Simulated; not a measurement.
# Sb2Au2Na4, r2SCAN: a self-consistent calculation at fixed positions

Program: an electronic-structure code (development build), plane waves with its own PAW datasets. The cell is disordered. It was generated, and needn't be a real material.

## Input

Lengths are in Å, energies in eV and positions fractional. Keys for the starting density, mixing and convergence are left out.

```yaml
crystal:
  lattice:
    - [5.598605, 0.945813, -0.613881]
    - [-0.077001, 6.38604, -0.017433]
    - [-0.188492, -0.608684, 6.401129]
  atoms:
    - { symbol: Sb, position: [0.046019, 0.321156, 0.332702] }
    - { symbol: Sb, position: [0.668388, 0.236816, 0.985597] }
    - { symbol: Au, position: [0.505098, 0.427834, 0.586444] }
    - { symbol: Au, position: [0.219949, 0.720313, 0.299211] }
    - { symbol: Na, position: [0.679623, 0.74606, 0.110575] }
    - { symbol: Na, position: [0.048747, 0.474681, 0.805973] }
    - { symbol: Na, position: [0.161842, 0.966116, 0.877586] }
    - { symbol: Na, position: [0.62329, 0.886403, 0.617511] }
kpoints:
  mp_grid: { grid: [3, 3, 3], shift: [0.0, 0.5, 0.5] }
magnetization:
  spin_polarized: false
scf:
  occupations: { method: fermi_dirac, width: 0.0111 }
  lower_state_search: "off"
hamiltonian:
  pseudopotentials: { kind: paw }
  xc: r2scan
basis:
  ecutwfc: 500
```

## Result

- Free energy: -45280.5396 eV per cell, -5660.0674 eV per atom (its zero depends on the PAW datasets)
- Energy extrapolated to zero smearing: -45280.5386 eV per cell
- Valence electrons: 104
- k-points at the start of the run: 14
- Spin: not polarised

Electrons near each atom are the smooth valence density's integral over a sphere (radii in Å: Sb 1.40, Au 1.40, Na 1.40). The spheres may overlap, only waves up to 11 Å⁻¹ are summed, and the values aren't ionic charges.

| Atom | Electrons |
|---|---|
| Sb 1 | 12.96 |
| Sb 2 | 13.05 |
| Au 3 | 17.74 |
| Au 4 | 17.75 |
| Na 5 | 8.24 |
| Na 6 | 8.25 |
| Na 7 | 8.21 |
| Na 8 | 8.25 |

Long-wave Fourier components of the smooth valence density, as the integral over the cell of the density times exp(-iG·r), in electrons:

| h k l | d, Å | Re | Im |
|---|---|---|---|
| 0 0 1 | 6.340 | -4.24 | -4.10 |
| 0 1 0 | 6.292 | -17.1 | -1.74 |
| 1 0 0 | 5.588 | -4.84 | -4.64 |
| 0 1 -1 | 4.645 | 3.14 | -4.43 |
| 1 0 -1 | 4.514 | 18.9 | 24.6 |
| 1 1 0 | 4.507 | 13.5 | 2.41 |
| 0 1 1 | 4.307 | 25.3 | -0.21 |
| 1 1 -1 | 4.000 | 4.14 | 0.11 |
| 1 0 1 | 3.931 | -2.45 | -0.86 |
| 1 -1 0 | 3.912 | -11.1 | 6.07 |
| 1 1 1 | 3.416 | -5.83 | -5.46 |
| 1 -1 -1 | 3.407 | -19.4 | -20.4 |
| 1 -1 1 | 3.257 | 1.31 | -0.27 |
| 0 0 2 | 3.170 | -2.93 | 3.49 |

This state isn't known to be the ground state.
